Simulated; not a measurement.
# ZrGaNi2, LDA: a self-consistent calculation at fixed positions

Program: an electronic-structure code (development build), plane waves with its own PAW datasets. The cell matches entry 1522464 of the Crystallography Open Database, at 1.013 times its volume per atom.

## Input

Lengths are in Å, energies in eV and positions fractional. Keys for the starting density, mixing and convergence are left out.

```yaml
crystal:
  lattice:
    - [0.0, 3.064901, 3.064901]
    - [3.064901, 0.0, 3.064901]
    - [3.064901, 3.064901, 0.0]
  atoms:
    - { symbol: Zr, position: [0.5, 0.5, 0.5] }
    - { symbol: Ga, position: [0.0, 0.0, 0.0] }
    - { symbol: Ni, position: [0.25, 0.25, 0.25], spin: 2, spin_axis: [0.49253, 0.87015, 0.01571] }
    - { symbol: Ni, position: [0.75, 0.75, 0.75], spin: 2, spin_axis: [-0.87365, 0.4367, 0.21456] }
kpoints:
  mp_grid: { grid: [5, 5, 5], shift: [0.0, 0.0, 0.0] }
magnetization:
  noncollinear: true
  spin_orbit: false
scf:
  occupations: { method: fermi_dirac }
hamiltonian:
  pseudopotentials: { kind: paw }
  xc: lda
basis:
  ecutwfc: 420
```

## Result

- Free energy: -19333.4218 eV per cell, -4833.3554 eV per atom (its zero depends on the PAW datasets)
- Energy extrapolated to zero smearing: -19333.3654 eV per cell
- Valence electrons: 61
- k-points at the start of the run: 10
- Spin: spinor wavefunctions, with every site's spin moment under 0.01 μB

Electrons near each atom are the smooth valence density's integral over a sphere (radii in Å: Zr 1.40, Ga 1.40, Ni 1.38). The spheres may overlap, only waves up to 11 Å⁻¹ are summed, and the values aren't ionic charges.

| Atom | Electrons |
|---|---|
| Zr 1 | 10.20 |
| Ga 2 | 12.30 |
| Ni 3 | 17.77 |
| Ni 4 | 17.77 |

Long-wave Fourier components of the smooth valence density, as its integral over the cell times exp(-iG·r), in electrons:

| h k l | d, Å | Re | Im |
|---|---|---|---|
| 0 0 1 | 3.539 | 2.85 | 0.00 |
| 0 1 0 | 3.539 | 2.85 | 0.00 |
| 1 0 0 | 3.539 | 2.85 | 0.00 |
| 1 1 1 | 3.539 | 2.85 | 0.00 |
| 0 1 1 | 3.065 | -12.3 | 0.00 |
| 1 0 1 | 3.065 | -12.3 | 0.00 |
| 1 1 0 | 3.065 | -12.3 | 0.00 |
| 0 1 -1 | 2.167 | 33.3 | 0.00 |
| 1 0 -1 | 2.167 | 33.3 | 0.00 |
| 1 1 2 | 2.167 | 33.3 | 0.00 |
| 1 2 1 | 2.167 | 33.3 | 0.00 |
| 1 -1 0 | 2.167 | 33.3 | 0.00 |
| 2 1 1 | 2.167 | 33.3 | 0.00 |
| 0 1 2 | 1.848 | 3.84 | 0.00 |

This state isn't known to be the ground state.
